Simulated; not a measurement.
# Ca, a composed functional: a self-consistent calculation at fixed positions

Program: an electronic-structure code (development build), plane waves with its own PAW datasets. The system is an isolated atom, molecule or cluster in a periodic box.

## Input

Lengths are in Å, energies in eV and positions fractional. Keys for the starting density, mixing and convergence are left out.

```yaml
crystal:
  lattice:
    - [11.300887, 0.0, 0.0]
    - [0.0, 10.209854, 0.0]
    - [0.0, 0.0, 9.324282]
  atoms:
    - { symbol: Ca, position: [0.968442, 0.401888, 0.814805] }
kpoints:
  mp_grid: { grid: [1, 1, 1], shift: [0.0, 0.0, 0.0] }
magnetization:
  spin_polarized: false
scf:
  occupations: { method: fermi_dirac }
  lower_state_search: "off"
hamiltonian:
  pseudopotentials: { kind: paw }
  xc: { exchange: r2scan, correlation: pbe }
basis:
  ecutwfc: 500
```

## Result

- Free energy: -1819.5070 eV per cell, -1819.5070 eV per atom (its zero depends on the PAW datasets)
- Energy extrapolated to zero smearing: -1819.5070 eV per cell
- Valence electrons: 10
- k-points at the start of the run: 1
- Spin: not polarised

Electrons near each atom are the smooth valence density's integral over a sphere (radii in Å: Ca 1.40). The spheres may overlap, only waves up to 11 Å⁻¹ are summed, and the values aren't ionic charges.

| Atom | Electrons |
|---|---|
| Ca 1 | 8.16 |

Long-wave Fourier components of the smooth valence density, as its integral over the cell times exp(-iG·r), in electrons:

| h k l | d, Å | Re | Im |
|---|---|---|---|
| 1 0 0 | 11.301 | 9.12 | 1.83 |
| 0 1 0 | 10.210 | -7.48 | -5.30 |
| 0 0 1 | 9.324 | 3.56 | 8.26 |
| 1 1 0 | 7.576 | -5.90 | -6.26 |
| 1 -1 0 | 7.576 | -7.87 | 3.50 |
| 1 0 1 | 7.192 | 1.76 | 8.29 |
| 1 0 -1 | 7.192 | 4.82 | -6.97 |
| 0 1 1 | 6.885 | 1.74 | -8.18 |
| 0 1 -1 | 6.885 | -7.14 | 4.35 |
| 1 1 1 | 5.880 | 3.15 | -7.29 |
| 1 1 -1 | 5.880 | -7.46 | 2.71 |
| 1 -1 1 | 5.880 | -5.84 | -5.38 |
| 1 -1 -1 | 5.880 | 0.09 | 7.94 |
| 2 0 0 | 5.650 | 7.23 | 3.03 |

This state isn't known to be the ground state.
